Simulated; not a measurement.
# Pb2Mn2Rh4, PBE: a self-consistent calculation at fixed positions

Program: an electronic-structure code (development build), plane waves with its own PAW datasets. The cell is strained, with displaced atoms. It was generated, and needn't be a real material.

## Input

Lengths are in Å, energies in eV and positions fractional. Keys for the starting density, mixing and convergence are left out.

```yaml
crystal:
  lattice:
    - [-3.225182, 6.28341, 3.300495]
    - [3.077429, -0.04581, 3.244362]
    - [3.019711, 3.033015, 0.011909]
  atoms:
    - { symbol: Pb, position: [0.232759, 0.709474, 0.543444] }
    - { symbol: Pb, position: [0.721623, 0.279254, 0.522842] }
    - { symbol: Mn, position: [0.989972, 0.043002, 0.974605] }
    - { symbol: Mn, position: [0.546881, 0.526863, 0.942107] }
    - { symbol: Rh, position: [0.154289, 0.447104, 0.257872] }
    - { symbol: Rh, position: [0.652775, 0.898598, 0.246094] }
    - { symbol: Rh, position: [0.402772, 0.040092, 0.78236] }
    - { symbol: Rh, position: [0.853237, 0.615022, 0.787959] }
kpoints:
  mp_grid: { grid: [3, 5, 5], shift: [0.5, 0.5, 0.5] }
magnetization:
  spin_polarized: false
scf:
  occupations: { method: fermi_dirac }
  lower_state_search: "off"
hamiltonian:
  pseudopotentials: { kind: paw }
  xc: pbe
basis:
  ecutwfc: 420
```

## Result

- Free energy: -57216.0989 eV per cell, -7152.0124 eV per atom (its zero depends on the PAW datasets)
- Energy extrapolated to zero smearing: -57215.8120 eV per cell
- Valence electrons: 126
- k-points at the start of the run: 38
- Spin: not polarised

Electrons near each atom are the smooth valence density's integral over a sphere (radii in Å: Pb 1.40, Mn 1.40, Rh 1.40). The spheres may overlap, only waves up to 11 Å⁻¹ are summed, and the values aren't ionic charges.

| Atom | Electrons |
|---|---|
| Pb 1 | 12.51 |
| Pb 2 | 12.61 |
| Mn 3 | 14.41 |
| Mn 4 | 14.88 |
| Rh 5 | 16.56 |
| Rh 6 | 16.57 |
| Rh 7 | 16.45 |
| Rh 8 | 16.52 |

Long-wave Fourier components of the smooth valence density, as its integral over the cell times exp(-iG·r), in electrons:

| h k l | d, Å | Re | Im |
|---|---|---|---|
| 1 0 0 | 7.406 | -3.78 | 8.20 |
| 0 1 0 | 3.882 | -3.38 | 7.40 |
| 2 0 0 | 3.703 | -3.93 | -9.73 |
| 1 0 1 | 3.696 | -2.01 | 0.72 |
| 0 1 1 | 3.694 | 2.34 | 2.22 |
| 1 -1 0 | 3.660 | -4.95 | 3.05 |
| 1 1 1 | 3.584 | 18.2 | -4.29 |
| 0 0 1 | 3.567 | 9.87 | 8.90 |
| 1 1 0 | 3.252 | -5.82 | -0.14 |
| 2 0 1 | 3.096 | -5.08 | 15.3 |
| 1 -1 -1 | 3.083 | -7.33 | 0.56 |
| 2 1 1 | 2.900 | 0.88 | 0.74 |
| 2 -1 0 | 2.894 | 11.9 | 16.1 |
| 1 0 -1 | 2.881 | 3.30 | 8.69 |

This state isn't known to be the ground state.
